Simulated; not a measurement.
# Ce3Ge, PBE: a self-consistent calculation at fixed positions

Program: an electronic-structure code (development build), plane waves with its own PAW datasets. The cell is a known structure type with other elements put in, then strained and with its atoms displaced. It was generated, and needn't be a real material.

## Input

Lengths are in Å, energies in eV and positions fractional. Keys for the starting density, mixing and convergence are left out.

```yaml
crystal:
  lattice:
    - [4.955882, -0.002048, -0.027266]
    - [-0.002048, 4.980803, 0.009011]
    - [-0.027266, 0.009011, 4.867845]
  atoms:
    - { symbol: Ce, position: [0.996271, 0.50345, 0.441446] }
    - { symbol: Ce, position: [0.483926, 0.99189, 0.507811] }
    - { symbol: Ce, position: [0.463572, 0.495572, 0.006405] }
    - { symbol: Ge, position: [0.930788, 0.014136, 0.040031] }
kpoints:
  mp_grid: { grid: [4, 4, 4], shift: [0.0, 0.0, 0.5] }
magnetization:
  spin_polarized: false
scf:
  occupations: { method: fermi_dirac }
  lower_state_search: "off"
hamiltonian:
  pseudopotentials: { kind: paw }
  xc: pbe
basis:
  ecutwfc: 420
```

## Result

- Free energy: -24022.7839 eV per cell, -6005.6960 eV per atom (its zero depends on the PAW datasets)
- Energy extrapolated to zero smearing: -24022.4798 eV per cell
- Valence electrons: 50
- k-points at the start of the run: 32
- Spin: not polarised

Electrons near each atom are the smooth valence density's integral over a sphere (radii in Å: Ce 1.40, Ge 1.40). The spheres may overlap, only waves up to 11 Å⁻¹ are summed, and the values aren't ionic charges.

| Atom | Electrons |
|---|---|
| Ce 1 | 9.44 |
| Ce 2 | 9.40 |
| Ce 3 | 9.43 |
| Ge 4 | 12.77 |

Long-wave Fourier components of the smooth valence density, as the integral over the cell of the density times exp(-iG·r), in electrons:

| h k l | d, Å | Re | Im |
|---|---|---|---|
| 0 1 0 | 4.981 | 3.75 | -0.70 |
| 1 0 0 | 4.956 | 2.96 | 2.58 |
| 0 0 1 | 4.868 | 4.05 | -5.90 |
| 1 -1 0 | 3.514 | 3.33 | 5.92 |
| 1 1 0 | 3.512 | 4.10 | 4.19 |
| 1 0 -1 | 3.492 | 2.98 | 7.94 |
| 0 1 1 | 3.488 | 3.92 | -1.47 |
| 0 1 -1 | 3.475 | 4.36 | -1.46 |
| 1 0 1 | 3.454 | 5.22 | -0.98 |
| 1 -1 -1 | 2.864 | 18.8 | 6.64 |
| 1 1 -1 | 2.855 | 19.6 | 5.82 |
| 1 1 1 | 2.841 | 21.2 | 3.67 |
| 1 -1 1 | 2.835 | 20.9 | 4.80 |
| 0 2 0 | 2.490 | 17.7 | -1.17 |

This state isn't known to be the ground state. Spin polarisation was switched off, and a magnetic state may lie much lower.
